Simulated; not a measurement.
# La2Al8Co2, PBE: a self-consistent calculation at fixed positions

Program: an electronic-structure code (development build), plane waves with its own PAW datasets. The cell is a slab in vacuum. It was generated, and needn't be a real material.

## Input

Lengths are in Å, energies in eV and positions fractional. Keys for the starting density, mixing and convergence are left out.

```yaml
crystal:
  lattice:
    - [7.207807, 0.0, 0.0]
    - [-0.018785, 7.70001, 0.0]
    - [0.0, 0.0, 15.002202]
  atoms:
    - { symbol: La, position: [0.398134, 0.258353, 0.068633] }
    - { symbol: La, position: [0.598832, 0.739908, 0.076579] }
    - { symbol: Al, position: [0.990284, 0.013188, 0.055679] }
    - { symbol: Al, position: [0.960471, 0.510663, 0.073184] }
    - { symbol: Al, position: [0.026676, 0.255674, 0.199413] }
    - { symbol: Al, position: [0.976585, 0.72961, 0.184114] }
    - { symbol: Co, position: [0.784936, 0.234656, 0.06026] }
    - { symbol: Co, position: [0.151279, 0.68612, 0.059083] }
    - { symbol: Al, position: [0.68896, 0.088933, 0.199089] }
    - { symbol: Al, position: [0.711351, 0.441246, 0.207247] }
    - { symbol: Al, position: [0.27669, 0.55775, 0.211218] }
    - { symbol: Al, position: [0.315536, 0.981986, 0.208738] }
kpoints:
  mp_grid: { grid: [3, 3, 1], shift: [0.5, 0.0, 0.0] }
magnetization:
  spin_polarized: false
scf:
  occupations: { method: fermi_dirac }
  lower_state_search: "off"
hamiltonian:
  pseudopotentials: { kind: paw }
  xc: pbe
basis:
  ecutwfc: 420
```

## Result

- Free energy: -27045.7990 eV per cell, -2253.8166 eV per atom (its zero depends on the PAW datasets)
- Energy extrapolated to zero smearing: -27045.6296 eV per cell
- Valence electrons: 80
- k-points at the start of the run: 5
- Spin: not polarised

Electrons near each atom are the smooth valence density's integral over a sphere (radii in Å: La 1.40, Al 1.40, Co 1.39). The spheres may overlap, only waves up to 11 Å⁻¹ are summed, and the values aren't ionic charges.

| Atom | Electrons |
|---|---|
| La 1 | 8.24 |
| La 2 | 8.19 |
| Al 3 | 1.98 |
| Al 4 | 2.85 |
| Al 5 | 1.95 |
| Al 6 | 2.18 |
| Co 7 | 16.67 |
| Co 8 | 16.77 |
| Al 9 | 1.98 |
| Al 10 | 1.94 |
| Al 11 | 1.87 |
| Al 12 | 1.77 |

Long-wave Fourier components of the smooth valence density, as the integral over the cell of the density times exp(-iG·r), in electrons:

| h k l | d, Å | Re | Im |
|---|---|---|---|
| 0 0 1 | 15.002 | 60.1 | -39.9 |
| 0 1 0 | 7.700 | -6.35 | -2.30 |
| 0 0 2 | 7.501 | 26.5 | -47.8 |
| 1 0 0 | 7.208 | 5.01 | 3.23 |
| 0 1 1 | 6.850 | -6.42 | 1.35 |
| 0 1 -1 | 6.850 | -4.18 | -4.31 |
| 1 0 1 | 6.497 | 5.74 | 1.34 |
| 1 0 -1 | 6.497 | 2.95 | 4.57 |
| 0 1 2 | 5.373 | -4.03 | 3.60 |
| 0 1 -2 | 5.373 | -2.51 | -4.68 |
| 1 -1 0 | 5.269 | -22.7 | 0.64 |
| 1 1 0 | 5.256 | 16.0 | 11.0 |
| 1 0 2 | 5.197 | 6.01 | -0.37 |
| 1 0 -2 | 5.197 | 0.75 | 4.05 |

This state isn't known to be the ground state. Spin polarisation was switched off, and a magnetic state may lie much lower.
